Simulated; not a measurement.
# BiKCl2, PBE: a self-consistent calculation at fixed positions

Program: an electronic-structure code (development build), plane waves with its own PAW datasets. The cell is a known structure type with other elements put in, at an estimated volume. It was generated, and needn't be a real material.

## Input

Lengths are in Å, energies in eV and positions fractional. Keys for the starting density, mixing and convergence are left out.

```yaml
crystal:
  lattice:
    - [2.130761, 3.69058, 0.0]
    - [-2.130761, 3.69058, 0.0]
    - [0.0, -2.460387, 7.600172]
  atoms:
    - { symbol: Bi, position: [0.0, 0.0, 0.0] }
    - { symbol: K, position: [0.5, 0.5, 0.5] }
    - { symbol: Cl, position: [0.73773, 0.73773, 0.21319] }
    - { symbol: Cl, position: [0.26227, 0.26227, 0.78681] }
kpoints:
  mp_grid: { grid: [5, 5, 3], shift: [0.0, 0.0, 0.5] }
magnetization:
  spin_polarized: false
scf:
  occupations: { method: fermi_dirac, width: 0.0633 }
  lower_state_search: "off"
hamiltonian:
  pseudopotentials: { kind: paw }
  xc: pbe
basis:
  ecutwfc: 420
```

## Result

- Free energy: -16095.8805 eV per cell, -4023.9701 eV per atom (its zero depends on the PAW datasets)
- Energy extrapolated to zero smearing: -16095.8496 eV per cell
- Valence electrons: 38
- k-points at the start of the run: 24
- Spin: not polarised

Electrons near each atom are the smooth valence density's integral over a sphere (radii in Å: Bi 1.40, K 1.40, Cl 1.28). The spheres may overlap, only waves up to 11 Å⁻¹ are summed, and the values aren't ionic charges.

| Atom | Electrons |
|---|---|
| Bi 1 | 12.65 |
| K 2 | 7.81 |
| Cl 3 | 6.19 |
| Cl 4 | 6.19 |

Long-wave Fourier components of the smooth valence density, as its integral over the cell times exp(-iG·r), in electrons:

| h k l | d, Å | Re | Im |
|---|---|---|---|
| 0 0 1 | 7.600 | 8.28 | 0.00 |
| 0 0 2 | 3.800 | 7.34 | 0.00 |
| 1 0 0 | 3.643 | 2.87 | 0.00 |
| 0 1 0 | 3.643 | 2.87 | 0.00 |
| 1 1 -1 | 3.643 | 2.87 | 0.00 |
| 1 0 -1 | 3.511 | 6.44 | 0.00 |
| 0 1 -1 | 3.511 | 6.44 | 0.00 |
| 1 1 0 | 3.511 | 6.44 | 0.00 |
| 1 0 1 | 3.098 | 20.3 | 0.00 |
| 0 1 1 | 3.098 | 20.3 | 0.00 |
| 1 1 -2 | 3.098 | 20.3 | 0.00 |
| 0 1 -2 | 2.869 | 0.20 | 0.00 |
| 1 0 -2 | 2.869 | 0.20 | 0.00 |
| 1 1 1 | 2.869 | 0.20 | 0.00 |

This state isn't known to be the ground state.
